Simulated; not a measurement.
# Pt4Si4Gd2, r2SCAN: a self-consistent calculation at fixed positions

Program: an electronic-structure code (development build), plane waves with its own PAW datasets. The cell is strained, with displaced atoms. It was generated, and needn't be a real material.

## Input

Lengths are in Å, energies in eV and positions fractional. Keys for the starting density, mixing and convergence are left out.

```yaml
crystal:
  lattice:
    - [4.259569, 0.001433, -0.005351]
    - [0.001433, 4.279568, 0.006238]
    - [-0.012554, 0.014633, 10.007739]
  atoms:
    - { symbol: Pt, position: [0.999302, 0.982715, 0.006491] }
    - { symbol: Pt, position: [0.515081, 0.493326, 0.99868] }
    - { symbol: Si, position: [0.956372, 0.991205, 0.506608] }
    - { symbol: Si, position: [0.481314, 0.497521, 0.507367] }
    - { symbol: Pt, position: [0.003238, 0.489056, 0.372188] }
    - { symbol: Pt, position: [0.516, 0.007741, 0.638178] }
    - { symbol: Si, position: [0.974606, 0.533937, 0.123613] }
    - { symbol: Si, position: [0.513408, 0.013389, 0.871826] }
    - { symbol: Gd, position: [0.020021, 0.490401, 0.73397] }
    - { symbol: Gd, position: [0.498986, 0.024113, 0.269868] }
kpoints:
  mp_grid: { grid: [4, 4, 2], shift: [0.0, 0.5, 0.5] }
magnetization:
  spin_polarized: false
scf:
  occupations: { method: fermi_dirac }
  lower_state_search: standard
hamiltonian:
  pseudopotentials: { kind: paw }
  xc: r2scan
basis:
  ecutwfc: 500
```

## Result

- Free energy: -71390.4343 eV per cell, -7139.0434 eV per atom (its zero depends on the PAW datasets)
- Energy extrapolated to zero smearing: -71390.2558 eV per cell
- Valence electrons: 124
- k-points at the start of the run: 16
- Spin: not polarised

Electrons near each atom are the smooth valence density's integral over a sphere (radii in Å: Pt 1.40, Si 1.40, Gd 1.40). The spheres may overlap, only waves up to 11 Å⁻¹ are summed, and the values aren't ionic charges.

| Atom | Electrons |
|---|---|
| Pt 1 | 17.20 |
| Pt 2 | 17.19 |
| Si 3 | 3.62 |
| Si 4 | 3.55 |
| Pt 5 | 17.26 |
| Pt 6 | 17.40 |
| Si 7 | 3.87 |
| Si 8 | 3.75 |
| Gd 9 | 15.83 |
| Gd 10 | 15.80 |

Long-wave Fourier components of the smooth valence density, as the integral over the cell of the density times exp(-iG·r), in electrons:

| h k l | d, Å | Re | Im |
|---|---|---|---|
| 0 0 1 | 10.008 | 5.37 | 0.62 |
| 0 0 2 | 5.004 | 3.61 | -0.54 |
| 0 1 0 | 4.280 | -0.16 | -3.19 |
| 1 0 0 | 4.260 | -0.04 | 1.58 |
| 0 1 1 | 3.939 | -0.59 | -1.04 |
| 0 1 -1 | 3.931 | 1.13 | 5.80 |
| 1 0 -1 | 3.923 | -0.61 | -1.31 |
| 1 0 1 | 3.916 | 0.12 | 3.04 |
| 0 0 3 | 3.336 | 45.8 | -3.07 |
| 0 1 2 | 3.257 | -0.43 | -13.5 |
| 0 1 -2 | 3.248 | -2.50 | 20.0 |
| 1 0 -2 | 3.248 | 0.28 | -11.7 |
| 1 0 2 | 3.240 | 2.76 | 17.0 |
| 1 1 0 | 3.020 | -20.9 | 4.81 |

This state isn't known to be the ground state. Spin polarisation was switched off, and a magnetic state may lie much lower.
